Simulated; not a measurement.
# K2In4S8, RPBE: a self-consistent calculation at fixed positions

Program: an electronic-structure code (development build), plane waves with its own PAW datasets. The cell is a known structure type with other elements put in, at an estimated volume. It was generated, and needn't be a real material.

## Input

Lengths are in Å, energies in eV and positions fractional. Keys for the starting density, mixing and convergence are left out.

```yaml
crystal:
  lattice:
    - [0.0, 5.568199, 5.568199]
    - [5.568199, 0.0, 5.568199]
    - [5.568199, 5.568199, 0.0]
  atoms:
    - { symbol: K, position: [0.0, 0.0, 0.0] }
    - { symbol: K, position: [0.25, 0.25, 0.25] }
    - { symbol: In, position: [0.625, 0.625, 0.625] }
    - { symbol: In, position: [0.125, 0.625, 0.625] }
    - { symbol: In, position: [0.625, 0.625, 0.125] }
    - { symbol: In, position: [0.625, 0.125, 0.625] }
    - { symbol: S, position: [0.393, 0.393, 0.393] }
    - { symbol: S, position: [0.429, 0.857, 0.857] }
    - { symbol: S, position: [0.393, 0.393, 0.821] }
    - { symbol: S, position: [0.857, 0.429, 0.857] }
    - { symbol: S, position: [0.821, 0.393, 0.393] }
    - { symbol: S, position: [0.857, 0.857, 0.857] }
    - { symbol: S, position: [0.393, 0.821, 0.393] }
    - { symbol: S, position: [0.857, 0.857, 0.429] }
kpoints:
  mp_grid: { grid: [3, 3, 3], shift: [0.0, 0.0, 0.0] }
magnetization:
  spin_polarized: false
scf:
  occupations: { method: cold, width: 0.0438 }
  lower_state_search: "off"
hamiltonian:
  pseudopotentials: { kind: paw }
  xc: rpbe
basis:
  ecutwfc: 420
```

## Result

- Free energy: -32759.0363 eV per cell, -2339.9312 eV per atom (its zero depends on the PAW datasets)
- Energy extrapolated to zero smearing: -32759.0374 eV per cell
- Valence electrons: 118
- k-points at the start of the run: 4
- Spin: not polarised

Electrons near each atom are the smooth valence density's integral over a sphere (radii in Å: K 1.40, In 1.40, S 1.32). The spheres may overlap, only waves up to 11 Å⁻¹ are summed, and the values aren't ionic charges.

| Atom | Electrons |
|---|---|
| K 1 | 7.99 |
| K 2 | 7.99 |
| In 3 | 11.44 |
| In 4 | 11.44 |
| In 5 | 11.44 |
| In 6 | 11.44 |
| S 7 | 5.35 |
| S 8 | 5.35 |
| S 9 | 5.35 |
| S 10 | 5.35 |
| S 11 | 5.35 |
| S 12 | 5.35 |
| S 13 | 5.35 |
| S 14 | 5.35 |

Long-wave Fourier components of the smooth valence density, as its integral over the cell times exp(-iG·r), in electrons:

| h k l | d, Å | Re | Im |
|---|---|---|---|
| 0 0 1 | 6.430 | -13.0 | 13.0 |
| 0 1 0 | 6.430 | -13.0 | 13.0 |
| 1 0 0 | 6.430 | -13.0 | 13.0 |
| 1 1 1 | 6.430 | -13.0 | -13.0 |
| 0 1 -1 | 3.937 | 14.0 | 0.00 |
| 1 0 -1 | 3.937 | 14.0 | 0.00 |
| 1 1 2 | 3.937 | 14.0 | 0.00 |
| 1 2 1 | 3.937 | 14.0 | 0.00 |
| 1 -1 0 | 3.937 | 14.0 | 0.00 |
| 2 1 1 | 3.937 | 14.0 | 0.00 |
| 0 1 2 | 3.358 | 16.1 | 16.1 |
| 0 2 1 | 3.358 | 16.1 | 16.1 |
| 1 0 2 | 3.358 | 16.1 | 16.1 |
| 1 1 -1 | 3.358 | 16.1 | -16.1 |

This state isn't known to be the ground state.
